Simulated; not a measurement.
# Os2Cl4, PBE0: a self-consistent calculation at fixed positions

Program: an electronic-structure code (development build), plane waves with its own PAW datasets. The cell is a known structure type with other elements put in, at an estimated volume. It was generated, and needn't be a real material.

## Input

Lengths are in Å, energies in eV and positions fractional. Keys for the starting density, mixing and convergence are left out.

```yaml
crystal:
  lattice:
    - [2.120168, 3.109882, 0.0]
    - [2.120168, -3.109882, 0.0]
    - [0.0, 0.0, -11.304535]
  atoms:
    - { symbol: Os, position: [0.334, 0.666, 0.0], spin: 2.0 }
    - { symbol: Os, position: [0.666, 0.334, 0.5], spin: -2.0 }
    - { symbol: Cl, position: [0.056, 0.944, 0.868], spin: 0.0 }
    - { symbol: Cl, position: [0.944, 0.056, 0.368], spin: 0.0 }
    - { symbol: Cl, position: [0.389, 0.611, 0.632], spin: 0.0 }
    - { symbol: Cl, position: [0.611, 0.389, 0.132], spin: 0.0 }
kpoints:
  mp_grid: { grid: [5, 5, 2], shift: [0, 0, 0] }
magnetization:
  spin_polarized: true
scf:
  occupations: { method: fermi_dirac }
hamiltonian:
  pseudopotentials: { kind: paw }
  xc: pbe0
basis:
  ecutwfc: 420
```

## Result

- Free energy: -27084.2342 eV per cell, -4514.0390 eV per atom (its zero depends on the PAW datasets)
- Energy extrapolated to zero smearing: -27084.2342 eV per cell
- Valence electrons: 60
- k-points at the start of the run: 18
- Spin: collinear
- Total spin moment of the cell: about 0.0 μB

Electrons near each atom are the smooth valence density's integral over a sphere (radii in Å: Os 1.40, Cl 1.28). The spheres may overlap, only waves up to 11 Å⁻¹ are summed, and the values aren't ionic charges. The spin moments are the program's own, from other spheres that don't overlap.

| Atom | Electrons | Spin moment, μB |
|---|---|---|
| Os 1 | 14.42 | 2.40 |
| Os 2 | 14.42 | -2.40 |
| Cl 3 | 6.29 | 0.19 |
| Cl 4 | 6.29 | -0.19 |
| Cl 5 | 6.30 | -0.19 |
| Cl 6 | 6.30 | 0.19 |

Long-wave Fourier components of the smooth valence density, as its integral over the cell times exp(-iG·r), in electrons:

| h k l | d, Å | Re | Im |
|---|---|---|---|
| 0 0 2 | 5.652 | 24.6 | 0.00 |
| 0 1 0 | 3.504 | -8.92 | 0.00 |
| 1 0 0 | 3.504 | -8.92 | 0.00 |
| 0 1 1 | 3.346 | -5.78 | 15.5 |
| 0 1 -1 | 3.346 | 5.78 | 15.5 |
| 1 0 1 | 3.346 | 5.78 | -15.5 |
| 1 0 -1 | 3.346 | -5.78 | -15.5 |
| 1 -1 0 | 3.110 | -2.25 | 0.00 |
| 1 -1 1 | 2.998 | -1.71 | 7.93 |
| 1 -1 -1 | 2.998 | 1.71 | 7.93 |
| 0 1 2 | 2.978 | -9.05 | 11.6 |
| 0 1 -2 | 2.978 | -9.05 | -11.6 |
| 1 0 2 | 2.978 | -9.05 | 11.6 |
| 1 0 -2 | 2.978 | -9.05 | -11.6 |

This state isn't known to be the ground state.
